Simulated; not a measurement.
# RbZn4As3, r2SCAN: a self-consistent calculation at fixed positions

Program: an electronic-structure code (development build), plane waves with its own PAW datasets. The cell matches entry 4326074 of the Crystallography Open Database, at 1.005 times its volume per atom.

## Input

Lengths are in Å, energies in eV and positions fractional. Keys for the starting density, mixing and convergence are left out.

```yaml
crystal:
  lattice:
    - [4.178387, 0.0, 0.0]
    - [0.0, 4.178387, 0.0]
    - [0.0, 0.0, 10.372344]
  atoms:
    - { symbol: Rb, position: [0.0, 0.0, 0.5] }
    - { symbol: Zn, position: [0.0, 0.5, 0.15912] }
    - { symbol: Zn, position: [0.5, 0.0, 0.15912] }
    - { symbol: Zn, position: [0.0, 0.5, 0.84088] }
    - { symbol: Zn, position: [0.5, 0.0, 0.84088] }
    - { symbol: As, position: [0.5, 0.5, 0.29233] }
    - { symbol: As, position: [0.5, 0.5, 0.70767] }
    - { symbol: As, position: [0.0, 0.0, 0.0] }
kpoints:
  mp_grid: { grid: [4, 4, 2], shift: [0.5, 0.5, 0.0] }
magnetization:
  spin_polarized: false
scf:
  occupations: { method: fermi_dirac, width: 0.0318 }
  lower_state_search: "off"
hamiltonian:
  pseudopotentials: { kind: paw }
  xc: r2scan
basis:
  ecutwfc: 500
```

## Result

- Free energy: -31177.7359 eV per cell, -3897.2170 eV per atom (its zero depends on the PAW datasets)
- Energy extrapolated to zero smearing: -31177.7359 eV per cell
- Valence electrons: 102
- k-points at the start of the run: 6
- Spin: not polarised

Electrons near each atom are the smooth valence density's integral over a sphere (radii in Å: Rb 1.40, Zn 1.40, As 1.40). The spheres may overlap, only waves up to 11 Å⁻¹ are summed, and the values aren't ionic charges.

| Atom | Electrons |
|---|---|
| Rb 1 | 7.50 |
| Zn 2 | 11.28 |
| Zn 3 | 11.28 |
| Zn 4 | 11.28 |
| Zn 5 | 11.28 |
| As 6 | 14.22 |
| As 7 | 14.22 |
| As 8 | 14.27 |

Long-wave Fourier components of the smooth valence density, as its integral over the cell times exp(-iG·r), in electrons:

| h k l | d, Å | Re | Im |
|---|---|---|---|
| 0 0 1 | 10.372 | 23.5 | 0.00 |
| 0 0 2 | 5.186 | -20.2 | 0.00 |
| 0 1 0 | 4.178 | -6.45 | 0.00 |
| 1 0 0 | 4.178 | -6.45 | 0.00 |
| 0 1 1 | 3.876 | 12.4 | 0.00 |
| 0 1 -1 | 3.876 | 12.4 | 0.00 |
| 1 0 1 | 3.876 | 12.4 | 0.00 |
| 1 0 -1 | 3.876 | 12.4 | 0.00 |
| 0 0 3 | 3.457 | -13.9 | 0.00 |
| 0 1 2 | 3.254 | 33.6 | 0.00 |
| 0 1 -2 | 3.254 | 33.6 | 0.00 |
| 1 0 2 | 3.254 | 33.6 | 0.00 |
| 1 0 -2 | 3.254 | 33.6 | 0.00 |
| 1 1 0 | 2.955 | 0.70 | 0.00 |

This state isn't known to be the ground state.
